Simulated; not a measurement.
# NaO3Fe2, r2SCAN: a self-consistent calculation at fixed positions

Program: an electronic-structure code (development build), plane waves with its own PAW datasets. The cell matches entry 1529899 of the Crystallography Open Database, at 1.007 times its volume per atom.

## Input

Lengths are in Å, energies in eV and positions fractional. Keys for the starting density, mixing and convergence are left out.

```yaml
crystal:
  lattice:
    - [3.05437484, 0.0, 0.0]
    - [-1.52718742, 2.6451668, 0.0]
    - [0.0, 0.0, 7.79682556]
  atoms:
    - { symbol: Na, position: [0.0, 0.0, 0.5] }
    - { symbol: O, position: [0.33333, 0.66667, 0.665] }
    - { symbol: O, position: [0.66667, 0.33333, 0.335] }
    - { symbol: O, position: [0.0, 0.0, 0.0] }
    - { symbol: Fe, position: [0.33333, 0.66667, 0.1647] }
    - { symbol: Fe, position: [0.66667, 0.33333, 0.8353] }
kpoints:
  mp_grid: { grid: [7, 7, 3], shift: [0.0, 0.0, 0.5] }
magnetization:
  spin_polarized: false
scf:
  occupations: { method: fermi_dirac }
  lower_state_search: "off"
hamiltonian:
  pseudopotentials: { kind: paw }
  xc: r2scan
basis:
  ecutwfc: 500
```

## Result

- Free energy: -12162.7736 eV per cell, -2027.1289 eV per atom (its zero depends on the PAW datasets)
- Energy extrapolated to zero smearing: -12162.6478 eV per cell
- Valence electrons: 59
- k-points at the start of the run: 20
- Spin: not polarised

Electrons near each atom are the smooth valence density's integral over a sphere (radii in Å: Na 1.40, O 0.95, Fe 1.40). The spheres may overlap, only waves up to 11 Å⁻¹ are summed, and the values aren't ionic charges.

| Atom | Electrons |
|---|---|
| Na 1 | 8.90 |
| O 2 | 5.58 |
| O 3 | 5.58 |
| O 4 | 5.66 |
| Fe 5 | 15.35 |
| Fe 6 | 15.35 |

Long-wave Fourier components of the smooth valence density, as its integral over the cell times exp(-iG·r), in electrons:

| h k l | d, Å | Re | Im |
|---|---|---|---|
| 0 0 1 | 7.797 | 6.67 | 0.00 |
| 0 0 2 | 3.898 | -4.77 | 0.00 |
| 1 0 0 | 2.645 | -4.22 | 0.00 |
| 1 -1 0 | 2.645 | -4.22 | 0.00 |
| 0 1 0 | 2.645 | -4.22 | 0.00 |
| 0 0 3 | 2.599 | -15.0 | 0.00 |
| 0 1 1 | 2.505 | 3.80 | 0.00 |
| 0 1 -1 | 2.505 | -14.8 | 0.00 |
| 1 0 1 | 2.505 | -14.8 | 0.00 |
| 1 0 -1 | 2.505 | 3.80 | 0.00 |
| 1 -1 1 | 2.505 | 3.80 | 0.00 |
| 1 -1 -1 | 2.505 | -14.8 | 0.00 |
| 1 0 2 | 2.189 | -3.98 | 0.00 |
| 1 0 -2 | 2.189 | 34.0 | 0.00 |

This state isn't known to be the ground state.
